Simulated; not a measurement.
# Cs2Zn2P2F2, r2SCAN with spin-orbit coupling: a self-consistent calculation at fixed positions

Program: an electronic-structure code (development build), plane waves with its own PAW datasets. The cell is a known structure type with other elements put in, then strained and with its atoms displaced. It was generated, and needn't be a real material.

## Input

Lengths are in Å, energies in eV and positions fractional. Keys for the starting density, mixing and convergence are left out.

```yaml
crystal:
  lattice:
    - [4.234748, 0.06804, 0.007678]
    - [0.06804, 4.387389, -0.105953]
    - [0.017472, -0.241089, 9.862672]
  atoms:
    - { symbol: Cs, position: [0.244979, 0.240087, 0.336714] }
    - { symbol: Cs, position: [0.738255, 0.753687, 0.66357] }
    - { symbol: Zn, position: [0.251193, 0.748489, 0.00066] }
    - { symbol: Zn, position: [0.74019, 0.256409, 0.007414] }
    - { symbol: P, position: [0.745098, 0.736677, 0.137567] }
    - { symbol: P, position: [0.245394, 0.253323, 0.852698] }
    - { symbol: F, position: [0.253405, 0.753443, 0.495337] }
    - { symbol: F, position: [0.776009, 0.25049, 0.501399] }
kpoints:
  mp_grid: { grid: [4, 4, 2], shift: [0.5, 0.5, 0.0] }
magnetization:
  noncollinear: true
  spin_orbit: true
scf:
  occupations: { method: fermi_dirac }
hamiltonian:
  pseudopotentials: { kind: paw_fr }
  xc: r2scan
basis:
  ecutwfc: 500
```

## Result

- Free energy: -21132.6177 eV per cell, -2641.5772 eV per atom (its zero depends on the PAW datasets)
- Energy extrapolated to zero smearing: -21132.5235 eV per cell
- Valence electrons: 66
- k-points at the start of the run: 16
- Spin: spinor wavefunctions, with every site's spin moment under 0.01 μB

Electrons near each atom are the smooth valence density's integral over a sphere (radii in Å: Cs 1.40, Zn 1.40, P 1.39, F 0.96). The spheres may overlap, only waves up to 11 Å⁻¹ are summed, and the values aren't ionic charges.

| Atom | Electrons |
|---|---|
| Cs 1 | 6.72 |
| Cs 2 | 6.71 |
| Zn 3 | 11.18 |
| Zn 4 | 11.18 |
| P 5 | 4.31 |
| P 6 | 4.20 |
| F 7 | 6.70 |
| F 8 | 6.70 |

Long-wave Fourier components of the smooth valence density, as its integral over the cell times exp(-iG·r), in electrons:

| h k l | d, Å | Re | Im |
|---|---|---|---|
| 0 0 1 | 9.854 | 6.37 | -0.54 |
| 0 0 2 | 4.927 | 26.8 | -0.84 |
| 0 1 0 | 4.382 | -0.26 | 0.02 |
| 1 0 0 | 4.233 | 0.00 | -0.11 |
| 0 1 -1 | 4.078 | 3.02 | 0.17 |
| 0 1 1 | 3.933 | -4.88 | 0.14 |
| 1 0 1 | 3.896 | -4.96 | -0.04 |
| 1 0 -1 | 3.883 | 2.06 | 0.43 |
| 0 1 -2 | 3.356 | -9.96 | -0.02 |
| 0 0 3 | 3.285 | 9.25 | -2.05 |
| 1 0 2 | 3.218 | 11.4 | 0.56 |
| 1 0 -2 | 3.203 | -10.8 | -0.33 |
| 0 1 2 | 3.198 | 8.22 | 0.55 |
| 1 1 0 | 3.094 | 18.3 | -1.66 |

A later search on this cell and these settings reached a lower state, so the state above isn't the ground state.
